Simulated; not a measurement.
# SbBa2H6Nd, r2SCAN: a self-consistent calculation at fixed positions

Program: an electronic-structure code (development build), plane waves with its own PAW datasets. The cell is disordered. It was generated, and needn't be a real material.

## Input

Lengths are in Å, energies in eV and positions fractional. Keys for the starting density, mixing and convergence are left out.

```yaml
crystal:
  lattice:
    - [5.402303, -0.219916, -0.127765]
    - [0.663568, 5.581233, -0.355511]
    - [1.044808, -0.135217, 5.483827]
  atoms:
    - { symbol: Sb, position: [0.677181, 0.253572, 0.662927] }
    - { symbol: Ba, position: [0.25759, 0.190083, 0.307952] }
    - { symbol: Ba, position: [0.402764, 0.780452, 0.760534] }
    - { symbol: H, position: [0.991525, 0.059146, 0.000311] }
    - { symbol: H, position: [0.514608, 0.522408, 0.375013] }
    - { symbol: H, position: [0.974907, 0.458346, 0.630317] }
    - { symbol: H, position: [0.644267, 0.465658, 0.991396] }
    - { symbol: H, position: [0.161129, 0.427061, 0.967608] }
    - { symbol: H, position: [0.201787, 0.314407, 0.749308] }
    - { symbol: Nd, position: [0.872694, 0.720766, 0.221403] }
kpoints:
  mp_grid: { grid: [4, 3, 4], shift: [0.0, 0.0, 0.5] }
magnetization:
  spin_polarized: false
scf:
  occupations: { method: fermi_dirac, width: 0.0401 }
  lower_state_search: standard
hamiltonian:
  pseudopotentials: { kind: paw }
  xc: r2scan
basis:
  ecutwfc: 500
```

## Result

- Free energy: -25864.5847 eV per cell, -2586.4585 eV per atom (its zero depends on the PAW datasets)
- Energy extrapolated to zero smearing: -25864.5318 eV per cell
- Valence electrons: 55
- k-points at the start of the run: 24
- Spin: not polarised

Electrons near each atom are the smooth valence density's integral over a sphere (radii in Å: Sb 1.40, Ba 1.40, H 0.66, Nd 1.40). The spheres may overlap, only waves up to 11 Å⁻¹ are summed, and the values aren't ionic charges.

| Atom | Electrons |
|---|---|
| Sb 1 | 13.15 |
| Ba 2 | 7.48 |
| Ba 3 | 7.47 |
| H 4 | 0.63 |
| H 5 | 0.63 |
| H 6 | 0.60 |
| H 7 | 0.62 |
| H 8 | 0.64 |
| H 9 | 0.56 |
| Nd 10 | 11.54 |

Long-wave Fourier components of the smooth valence density, as its integral over the cell times exp(-iG·r), in electrons:

| h k l | d, Å | Re | Im |
|---|---|---|---|
| 0 1 0 | 5.597 | -1.38 | -3.59 |
| 0 0 1 | 5.491 | -5.13 | 1.66 |
| 1 0 0 | 5.312 | -2.92 | 7.40 |
| 1 0 1 | 4.192 | 1.27 | -15.6 |
| 0 1 -1 | 4.083 | -9.66 | 8.45 |
| 1 1 0 | 4.041 | -0.10 | 2.27 |
| 0 1 1 | 3.775 | 8.81 | 8.26 |
| 1 -1 0 | 3.689 | -1.75 | -8.84 |
| 1 0 -1 | 3.529 | 7.05 | 8.72 |
| 1 1 1 | 3.375 | -0.47 | 15.9 |
| 1 -1 1 | 3.336 | -2.40 | -16.2 |
| 1 1 -1 | 3.146 | -5.91 | -17.0 |
| 1 -1 -1 | 2.846 | 9.72 | 17.2 |
| 0 2 0 | 2.799 | -16.2 | -2.01 |

This state isn't known to be the ground state.
